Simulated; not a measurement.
# YbGe2Pd2, PBE: a self-consistent calculation at fixed positions

Program: an electronic-structure code (development build), plane waves with its own PAW datasets. The cell is strained, with displaced atoms. It was generated, and needn't be a real material.

## Input

Lengths are in Å, energies in eV and positions fractional. Keys for the starting density, mixing and convergence are left out.

```yaml
crystal:
  lattice:
    - [-0.036266, 4.278258, 0.001195]
    - [4.318409, -0.036266, -0.076445]
    - [2.2303, 2.119601, -5.171939]
  atoms:
    - { symbol: Yb, position: [0.973154, 0.977625, 0.031971] }
    - { symbol: Ge, position: [0.392572, 0.41662, 0.232756] }
    - { symbol: Ge, position: [0.672408, 0.635843, 0.721522] }
    - { symbol: Pd, position: [0.748514, 0.24155, 0.447771] }
    - { symbol: Pd, position: [0.271324, 0.766298, 0.482416] }
kpoints:
  mp_grid: { grid: [5, 5, 4], shift: [0.5, 0.0, 0.0] }
magnetization:
  spin_polarized: false
scf:
  occupations: { method: fermi_dirac }
  lower_state_search: "off"
hamiltonian:
  pseudopotentials: { kind: paw }
  xc: pbe
basis:
  ecutwfc: 420
```

## Result

- Free energy: -36333.7131 eV per cell, -7266.7426 eV per atom (its zero depends on the PAW datasets)
- Energy extrapolated to zero smearing: -36333.6283 eV per cell
- Valence electrons: 88
- k-points at the start of the run: 51
- Spin: not polarised

Electrons near each atom are the smooth valence density's integral over a sphere (radii in Å: Yb 1.40, Ge 1.40, Pd 1.40). The spheres may overlap, only waves up to 11 Å⁻¹ are summed, and the values aren't ionic charges.

| Atom | Electrons |
|---|---|
| Yb 1 | 21.96 |
| Ge 2 | 13.35 |
| Ge 3 | 13.16 |
| Pd 4 | 17.54 |
| Pd 5 | 17.52 |

Long-wave Fourier components of the smooth valence density, as its integral over the cell times exp(-iG·r), in electrons:

| h k l | d, Å | Re | Im |
|---|---|---|---|
| 0 0 1 | 5.132 | -10.5 | -10.9 |
| 0 1 1 | 4.029 | 0.25 | -1.87 |
| 1 0 0 | 3.949 | 2.74 | 6.16 |
| 1 0 1 | 3.948 | 7.24 | 1.18 |
| 0 1 0 | 3.930 | 3.90 | 5.39 |
| 1 -1 0 | 3.064 | 12.1 | 0.61 |
| 1 1 1 | 3.013 | 12.8 | -5.57 |
| 0 1 2 | 2.728 | 35.4 | 0.34 |
| 1 0 -1 | 2.672 | 26.8 | 0.89 |
| 1 0 2 | 2.672 | 21.6 | -4.74 |
| 1 -1 -1 | 2.660 | 31.0 | -1.10 |
| 0 1 -1 | 2.636 | 26.1 | 1.34 |
| 1 1 2 | 2.626 | 31.8 | 5.41 |
| 1 -1 1 | 2.603 | 37.5 | 1.40 |

This state isn't known to be the ground state.
